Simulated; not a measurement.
# Cd4Te4, PBE: a self-consistent calculation at fixed positions

Program: an electronic-structure code (development build), plane waves with its own PAW datasets. The cell is strained, with displaced atoms. It was generated, and needn't be a real material.

## Input

Lengths are in Å, energies in eV and positions fractional. Keys for the starting density, mixing and convergence are left out.

```yaml
crystal:
  lattice:
    - [-6.398509, 0.042663, 0.018456]
    - [-0.018456, 0.01708, 6.38222]
    - [3.147363, 6.329613, 3.198962]
  atoms:
    - { symbol: Cd, position: [0.034902, 0.978662, 0.080879] }
    - { symbol: Cd, position: [0.56243, 0.583878, 0.018518] }
    - { symbol: Cd, position: [0.796657, 0.738294, 0.494057] }
    - { symbol: Cd, position: [0.246967, 0.251601, 0.536953] }
    - { symbol: Te, position: [0.885183, 0.125202, 0.241642] }
    - { symbol: Te, position: [0.340125, 0.599286, 0.246038] }
    - { symbol: Te, position: [0.609945, 0.908885, 0.703498] }
    - { symbol: Te, position: [0.131661, 0.362225, 0.748743] }
kpoints:
  mp_grid: { grid: [3, 3, 3], shift: [0.0, 0.0, 0.0] }
magnetization:
  spin_polarized: false
scf:
  occupations: { method: methfessel_paxton, width: 0.077 }
  lower_state_search: "off"
hamiltonian:
  pseudopotentials: { kind: paw }
  xc: pbe
basis:
  ecutwfc: 420
```

## Result

- Free energy: -60937.9631 eV per cell, -7617.2454 eV per atom (its zero depends on the PAW datasets)
- Energy extrapolated to zero smearing: -60937.9631 eV per cell
- Valence electrons: 144
- k-points at the start of the run: 14
- Spin: not polarised

Electrons near each atom are the smooth valence density's integral over a sphere (radii in Å: Cd 1.40, Te 1.40). The spheres may overlap, only waves up to 11 Å⁻¹ are summed, and the values aren't ionic charges.

| Atom | Electrons |
|---|---|
| Cd 1 | 19.02 |
| Cd 2 | 18.74 |
| Cd 3 | 18.78 |
| Cd 4 | 19.03 |
| Te 5 | 14.41 |
| Te 6 | 14.25 |
| Te 7 | 14.22 |
| Te 8 | 14.32 |

Long-wave Fourier components of the smooth valence density, as its integral over the cell times exp(-iG·r), in electrons:

| h k l | d, Å | Re | Im |
|---|---|---|---|
| 0 0 1 | 6.342 | -4.98 | -7.82 |
| 1 0 0 | 5.743 | 7.96 | -1.72 |
| 0 1 1 | 5.713 | 7.11 | 4.90 |
| 0 1 0 | 5.689 | 1.94 | 6.46 |
| 1 0 -1 | 5.682 | -6.03 | 11.7 |
| 1 1 0 | 4.531 | -6.92 | -6.26 |
| 1 -1 -1 | 4.506 | 1.16 | 8.43 |
| 1 1 1 | 3.710 | 56.6 | -70.7 |
| 1 -1 0 | 3.683 | 56.4 | 35.4 |
| 1 1 -1 | 3.664 | 54.9 | 37.5 |
| 1 -1 -2 | 3.663 | 46.5 | -28.0 |
| 1 0 1 | 3.549 | -0.58 | -7.16 |
| 0 1 2 | 3.533 | -7.20 | -0.30 |
| 0 1 -1 | 3.516 | -8.05 | 9.78 |

This state isn't known to be the ground state.
